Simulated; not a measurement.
# TaAl3, r2SCAN: a self-consistent calculation at fixed positions

Program: an electronic-structure code (development build), plane waves with its own PAW datasets. The cell is strained, with displaced atoms. It was generated, and needn't be a real material.

## Input

Lengths are in Å, energies in eV and positions fractional. Keys for the starting density, mixing and convergence are left out.

```yaml
crystal:
  lattice:
    - [0.003474, 3.839818, 0.004557]
    - [3.855067, 0.003474, -0.015936]
    - [1.946986, 1.916581, -4.280473]
  atoms:
    - { symbol: Ta, position: [0.509534, 0.483727, 0.009831] }
    - { symbol: Al, position: [0.995637, 0.993106, 0.986056] }
    - { symbol: Al, position: [0.742339, 0.257903, 0.515466] }
    - { symbol: Al, position: [0.258964, 0.755095, 0.487863] }
kpoints:
  mp_grid: { grid: [5, 5, 4], shift: [0.0, 0.0, 0.0] }
magnetization:
  spin_polarized: false
scf:
  occupations: { method: fermi_dirac }
  lower_state_search: "off"
hamiltonian:
  pseudopotentials: { kind: paw }
  xc: r2scan
basis:
  ecutwfc: 500
```

## Result

- Free energy: -11566.8936 eV per cell, -2891.7234 eV per atom (its zero depends on the PAW datasets)
- Energy extrapolated to zero smearing: -11566.8809 eV per cell
- Valence electrons: 22
- k-points at the start of the run: 51
- Spin: not polarised

Electrons near each atom are the smooth valence density's integral over a sphere (radii in Å: Ta 1.40, Al 1.40). The spheres may overlap, only waves up to 11 Å⁻¹ are summed, and the values aren't ionic charges.

| Atom | Electrons |
|---|---|
| Ta 1 | 11.33 |
| Al 2 | 2.39 |
| Al 3 | 2.34 |
| Al 4 | 2.33 |

Long-wave Fourier components of the smooth valence density, as its integral over the cell times exp(-iG·r), in electrons:

| h k l | d, Å | Re | Im |
|---|---|---|---|
| 0 0 1 | 4.275 | 7.71 | -0.41 |
| 0 1 1 | 3.525 | -6.78 | -0.21 |
| 1 0 0 | 3.506 | -7.02 | 0.52 |
| 0 1 0 | 3.503 | -6.91 | -0.77 |
| 1 0 1 | 3.500 | -6.93 | 1.08 |
| 1 1 1 | 2.723 | 5.50 | -0.02 |
| 1 -1 0 | 2.718 | 5.42 | -0.98 |
| 1 -1 -1 | 2.301 | 4.40 | -0.44 |
| 1 1 2 | 2.301 | 4.40 | -0.36 |
| 0 1 2 | 2.301 | -4.35 | 0.11 |
| 1 1 0 | 2.292 | 4.37 | 0.19 |
| 1 0 -1 | 2.291 | -4.30 | 0.00 |
| 1 -1 1 | 2.286 | 4.22 | -0.96 |
| 1 0 2 | 2.286 | -4.21 | 0.79 |

This state isn't known to be the ground state.
